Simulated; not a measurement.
# Ru2Pd6Zn4, revPBE +U: a self-consistent calculation at fixed positions

Program: an electronic-structure code (development build), plane waves with its own PAW datasets. The cell is a stack of two films. It was generated, and needn't be a real material.

## Input

Lengths are in Å, energies in eV and positions fractional. Keys for the starting density, mixing and convergence are left out.

```yaml
crystal:
  lattice:
    - [3.026373, 0.007002, -0.000145]
    - [0.00788, 3.406181, -0.000552]
    - [-0.000778, -0.002631, 16.231495]
  atoms:
    - { symbol: Ru, position: [0.710417, 0.238271, 0.028532] }
    - { symbol: Ru, position: [0.806198, 0.14751, 0.167025] }
    - { symbol: Pd, position: [0.279135, 0.735787, 0.104674] }
    - { symbol: Pd, position: [0.252515, 0.719782, 0.249774] }
    - { symbol: Zn, position: [0.539675, 0.380633, 0.538854] }
    - { symbol: Zn, position: [0.571875, 0.39503, 0.886978] }
    - { symbol: Zn, position: [0.609149, 0.927153, 0.360295] }
    - { symbol: Zn, position: [0.587523, 0.955514, 0.71138] }
    - { symbol: Pd, position: [0.124677, 0.386145, 0.376161] }
    - { symbol: Pd, position: [0.042189, 0.381914, 0.718818] }
    - { symbol: Pd, position: [0.104133, 0.849109, 0.553148] }
    - { symbol: Pd, position: [0.140432, 0.935398, 0.88439] }
kpoints:
  mp_grid: { grid: [6, 5, 2], shift: [0.5, 0.5, 0.5] }
magnetization:
  spin_polarized: false
scf:
  occupations: { method: fermi_dirac }
  lower_state_search: "off"
hamiltonian:
  pseudopotentials: { kind: paw }
  xc: revpbe
  hubbard:
    projectors: all-electron-ortho-atomic
    sites: [{ species: Ru, l: d, u_eff: 3.47 }]
basis:
  ecutwfc: 420
```

## Result

- Free energy: -66912.2319 eV per cell, -5576.0193 eV per atom (its zero depends on the PAW datasets)
- Energy extrapolated to zero smearing: -66912.1218 eV per cell
- Valence electrons: 188
- k-points at the start of the run: 30
- Spin: not polarised

Electrons near each atom are the smooth valence density's integral over a sphere (radii in Å: Ru 1.40, Pd 1.40, Zn 1.40). The spheres may overlap, only waves up to 11 Å⁻¹ are summed, and the values aren't ionic charges.

| Atom | Electrons |
|---|---|
| Ru 1 | 15.45 |
| Ru 2 | 15.91 |
| Pd 3 | 18.17 |
| Pd 4 | 17.94 |
| Zn 5 | 12.14 |
| Zn 6 | 12.42 |
| Zn 7 | 12.41 |
| Zn 8 | 12.37 |
| Pd 9 | 17.85 |
| Pd 10 | 17.82 |
| Pd 11 | 17.70 |
| Pd 12 | 17.78 |

Eigenvalues of the Hubbard occupation matrices (for one spin):

- Ru 1 4d: 0.67 0.71 0.77 0.84 0.84
- Ru 2 4d: 0.68 0.69 0.73 0.76 0.92

Long-wave Fourier components of the smooth valence density, as its integral over the cell times exp(-iG·r), in electrons:

| h k l | d, Å | Re | Im |
|---|---|---|---|
| 0 0 1 | 16.232 | 4.87 | -9.50 |
| 0 0 2 | 8.116 | -6.66 | -5.93 |
| 0 0 3 | 5.410 | -3.12 | -0.91 |
| 0 0 4 | 4.058 | -16.9 | -4.94 |
| 0 1 0 | 3.406 | 6.92 | -0.94 |
| 0 1 -1 | 3.334 | -5.17 | -5.54 |
| 0 1 1 | 3.333 | 19.5 | -3.38 |
| 0 0 5 | 3.246 | -27.8 | 28.3 |
| 0 1 -2 | 3.141 | -7.92 | -3.69 |
| 0 1 2 | 3.140 | 6.29 | -10.7 |
| 1 0 0 | 3.026 | 5.45 | -16.6 |
| 1 0 -1 | 2.975 | 1.05 | 4.08 |
| 1 0 1 | 2.975 | -12.1 | 10.7 |
| 0 1 -3 | 2.883 | 12.2 | -16.8 |

This state isn't known to be the ground state.
